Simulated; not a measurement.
# Hg2In4S8Se, a composed functional: a self-consistent calculation at fixed positions

Program: an electronic-structure code (development build), plane waves with its own PAW datasets. The cell is a crystal's, with a point defect. It was generated, and needn't be a real material.

## Input

Lengths are in Å, energies in eV and positions fractional. Keys for the starting density, mixing and convergence are left out.

```yaml
crystal:
  lattice:
    - [0.066797, 5.137379, 5.458766]
    - [5.4449, 0.044107, 5.481456]
    - [5.661869, 5.377037, -0.172862]
  atoms:
    - { symbol: Hg, position: [0.993985, 0.968233, 0.017157] }
    - { symbol: Hg, position: [0.239427, 0.275648, 0.226947] }
    - { symbol: In, position: [0.599254, 0.636585, 0.621145] }
    - { symbol: In, position: [0.110169, 0.592578, 0.662723] }
    - { symbol: In, position: [0.626608, 0.613177, 0.140812] }
    - { symbol: In, position: [0.613928, 0.106362, 0.646612] }
    - { symbol: S, position: [0.386143, 0.388683, 0.388826] }
    - { symbol: S, position: [0.402775, 0.880206, 0.842593] }
    - { symbol: S, position: [0.367416, 0.377275, 0.83988] }
    - { symbol: S, position: [0.891333, 0.424511, 0.854039] }
    - { symbol: S, position: [0.834147, 0.385288, 0.371724] }
    - { symbol: S, position: [0.806619, 0.868868, 0.881497] }
    - { symbol: S, position: [0.3828, 0.812432, 0.414997] }
    - { symbol: S, position: [0.883496, 0.856401, 0.437882] }
    - { symbol: Se, position: [0.528494, 0.394513, 0.038415] }
kpoints:
  mp_grid: { grid: [3, 3, 3], shift: [0.0, 0.0, 0.5] }
magnetization:
  spin_polarized: false
scf:
  occupations: { method: fermi_dirac }
  lower_state_search: "off"
hamiltonian:
  pseudopotentials: { kind: paw }
  xc: { exchange: r2scan, correlation: pbe }
total_charge: -1
basis:
  ecutwfc: 500
```

## Result

- Free energy: -62813.8111 eV per cell, -4187.5874 eV per atom (its zero depends on the PAW datasets)
- Energy extrapolated to zero smearing: -62813.7548 eV per cell
- Valence electrons: 157
- k-points at the start of the run: 14
- Spin: not polarised

Electrons near each atom are the smooth valence density's integral over a sphere (radii in Å: Hg 1.40, In 1.40, S 1.32, Se 1.40). The spheres may overlap, only waves up to 11 Å⁻¹ are summed, and the values aren't ionic charges.

| Atom | Electrons |
|---|---|
| Hg 1 | 18.49 |
| Hg 2 | 18.77 |
| In 3 | 11.54 |
| In 4 | 11.94 |
| In 5 | 11.60 |
| In 6 | 11.70 |
| S 7 | 5.54 |
| S 8 | 5.50 |
| S 9 | 5.69 |
| S 10 | 5.69 |
| S 11 | 5.52 |
| S 12 | 5.60 |
| S 13 | 5.55 |
| S 14 | 5.47 |
| Se 15 | 15.50 |

Long-wave Fourier components of the smooth valence density, as its integral over the cell times exp(-iG·r), in electrons:

| h k l | d, Å | Re | Im |
|---|---|---|---|
| 0 0 1 | 6.516 | 16.6 | -0.92 |
| 1 1 1 | 6.249 | 8.36 | 1.35 |
| 0 1 0 | 6.178 | -16.6 | -4.62 |
| 1 0 0 | 6.134 | -15.0 | 2.45 |
| 1 1 0 | 5.552 | 6.29 | 12.0 |
| 0 1 1 | 5.513 | -13.5 | -3.71 |
| 1 0 1 | 5.227 | -7.55 | 1.23 |
| 1 0 -1 | 3.963 | 17.4 | 1.14 |
| 1 1 2 | 3.896 | 43.8 | 1.90 |
| 0 1 -1 | 3.875 | 21.7 | -13.1 |
| 1 2 1 | 3.863 | 22.2 | -5.40 |
| 2 1 1 | 3.741 | 18.1 | -3.90 |
| 1 -1 0 | 3.698 | 36.5 | -4.23 |
| 1 1 -1 | 3.402 | 30.8 | -2.33 |

This state isn't known to be the ground state.
